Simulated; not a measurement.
# Cr2Sm2Cs2Se6, a composed functional: a self-consistent calculation at fixed positions

Program: an electronic-structure code (development build), plane waves with its own PAW datasets. The cell is a known structure type with other elements put in, at an estimated volume. It was generated, and needn't be a real material.

## Input

Lengths are in Å, energies in eV and positions fractional. Keys for the starting density, mixing and convergence are left out.

```yaml
crystal:
  lattice:
    - [4.249263, 0.0, 0.0]
    - [2.124631, -7.850634, 0.0]
    - [0.0, 0.0, -11.021064]
  atoms:
    - { symbol: Cr, position: [0.45454, 0.09092, 0.75] }
    - { symbol: Cr, position: [0.54546, 0.90908, 0.25] }
    - { symbol: Sm, position: [0.0, 0.0, 0.0] }
    - { symbol: Sm, position: [0.0, 0.0, 0.5] }
    - { symbol: Cs, position: [0.74311, 0.51378, 0.75] }
    - { symbol: Cs, position: [0.25689, 0.48622, 0.25] }
    - { symbol: Se, position: [0.37732, 0.24536, 0.95434] }
    - { symbol: Se, position: [0.62268, 0.75464, 0.45434] }
    - { symbol: Se, position: [0.62268, 0.75464, 0.04566] }
    - { symbol: Se, position: [0.37732, 0.24536, 0.54566] }
    - { symbol: Se, position: [0.06084, 0.87832, 0.75] }
    - { symbol: Se, position: [0.93916, 0.12168, 0.25] }
kpoints:
  mp_grid: { grid: [5, 3, 2], shift: [0.5, 0.0, 0.0] }
magnetization:
  spin_polarized: false
scf:
  occupations: { method: fermi_dirac }
  lower_state_search: "off"
hamiltonian:
  pseudopotentials: { kind: paw }
  xc: { exchange: slater, correlation: pbe }
basis:
  ecutwfc: 420
```

## Result

- Free energy: -65504.3432 eV per cell, -5458.6953 eV per atom (its zero depends on the PAW datasets)
- Energy extrapolated to zero smearing: -65503.3910 eV per cell
- Valence electrons: 174
- k-points at the start of the run: 16
- Spin: not polarised

Electrons near each atom are the smooth valence density's integral over a sphere (radii in Å: Cr 1.40, Sm 1.40, Cs 1.40, Se 1.40). The spheres may overlap, only waves up to 11 Å⁻¹ are summed, and the values aren't ionic charges.

| Atom | Electrons |
|---|---|
| Cr 1 | 12.98 |
| Cr 2 | 12.98 |
| Sm 3 | 13.66 |
| Sm 4 | 13.66 |
| Cs 5 | 6.67 |
| Cs 6 | 6.67 |
| Se 7 | 14.94 |
| Se 8 | 14.94 |
| Se 9 | 14.94 |
| Se 10 | 14.94 |
| Se 11 | 14.95 |
| Se 12 | 14.95 |

Long-wave Fourier components of the smooth valence density, as its integral over the cell times exp(-iG·r), in electrons:

| h k l | d, Å | Re | Im |
|---|---|---|---|
| 0 1 0 | 7.851 | 59.1 | 0.00 |
| 0 1 1 | 6.394 | 8.80 | 0.00 |
| 0 1 -1 | 6.394 | -8.80 | 0.00 |
| 0 0 2 | 5.511 | 8.27 | 0.00 |
| 0 1 2 | 4.510 | -3.17 | 0.00 |
| 0 1 -2 | 4.510 | -3.17 | 0.00 |
| 1 0 0 | 4.102 | -12.5 | 0.00 |
| 1 1 0 | 4.102 | -12.5 | 0.00 |
| 0 2 0 | 3.925 | -9.85 | 0.00 |
| 1 0 1 | 3.844 | 16.2 | 0.00 |
| 1 0 -1 | 3.844 | -16.2 | 0.00 |
| 1 1 1 | 3.844 | -16.2 | 0.00 |
| 1 1 -1 | 3.844 | 16.2 | 0.00 |
| 0 2 1 | 3.698 | -3.20 | 0.00 |

This state isn't known to be the ground state.
